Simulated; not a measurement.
# ScO4H4, r2SCAN: a self-consistent calculation at fixed positions

Program: an electronic-structure code (development build), plane waves with its own PAW datasets. The system is an isolated atom, molecule or cluster in a periodic box.

## Input

Lengths are in Å, energies in eV and positions fractional. Keys for the starting density, mixing and convergence are left out.

```yaml
crystal:
  lattice:
    - [13.328501, 0.0, 0.0]
    - [0.0, 13.328501, 0.0]
    - [0.0, 0.0, 13.328501]
  atoms:
    - { symbol: Sc, position: [0.5, 0.5, 0.5], spin: 1.0 }
    - { symbol: O, position: [0.594654827, 0.594654827, 0.594654827] }
    - { symbol: H, position: [0.585460628, 0.585460628, 0.666323097] }
    - { symbol: O, position: [0.594654827, 0.405345173, 0.405345173] }
    - { symbol: H, position: [0.639368941, 0.360631059, 0.441493528] }
    - { symbol: O, position: [0.405345173, 0.594654827, 0.405345173] }
    - { symbol: H, position: [0.360631059, 0.639368941, 0.441493528] }
    - { symbol: O, position: [0.405345173, 0.405345173, 0.594654827] }
    - { symbol: H, position: [0.414539372, 0.414539372, 0.666323097] }
kpoints:
  mp_grid: { grid: [1, 1, 1], shift: [0.0, 0.0, 0.0] }
magnetization:
  spin_polarized: true
scf:
  occupations: { method: fermi_dirac }
hamiltonian:
  pseudopotentials: { kind: paw }
  xc: r2scan
basis:
  ecutwfc: 500
```

## Result

- Free energy: -4478.3679 eV per cell, -497.5964 eV per atom (its zero depends on the PAW datasets)
- Energy extrapolated to zero smearing: -4478.3003 eV per cell
- Valence electrons: 39
- k-points at the start of the run: 1
- Spin: collinear
- Total spin moment of the cell: about 1.0 μB

Electrons near each atom are the smooth valence density's integral over a sphere (radii in Å: Sc 1.40, O 0.95, H 0.66). The spheres may overlap, only waves up to 11 Å⁻¹ are summed, and the values aren't ionic charges. The spin moments are the program's own, from other spheres that don't overlap.

| Atom | Electrons | Spin moment, μB |
|---|---|---|
| Sc 1 | 9.38 | -0.04 |
| O 2 | 5.73 | 0.08 |
| H 3 | 1.04 | 0.00 |
| O 4 | 5.72 | 0.10 |
| H 5 | 1.04 | 0.00 |
| O 6 | 5.72 | 0.10 |
| H 7 | 1.04 | 0.00 |
| O 8 | 5.73 | 0.08 |
| H 9 | 1.04 | 0.00 |

Long-wave Fourier components of the smooth valence density, as its integral over the cell times exp(-iG·r), in electrons:

| h k l | d, Å | Re | Im |
|---|---|---|---|
| 0 0 1 | 13.329 | -33.0 | 0.78 |
| 0 1 0 | 13.329 | -33.0 | 0.00 |
| 1 0 0 | 13.329 | -33.0 | 0.00 |
| 0 1 1 | 9.425 | 28.1 | -0.76 |
| 0 1 -1 | 9.425 | 28.1 | 0.76 |
| 1 0 1 | 9.425 | 28.1 | -0.76 |
| 1 0 -1 | 9.425 | 28.1 | 0.76 |
| 1 1 0 | 9.425 | 28.6 | 0.00 |
| 1 -1 0 | 9.425 | 27.8 | 0.00 |
| 1 1 1 | 7.695 | -24.7 | -4.23 |
| 1 1 -1 | 7.695 | -24.7 | 4.23 |
| 1 -1 1 | 7.695 | -23.7 | 5.66 |
| 1 -1 -1 | 7.695 | -23.7 | -5.66 |
| 0 0 2 | 6.664 | 18.2 | -0.49 |

This state isn't known to be the ground state.
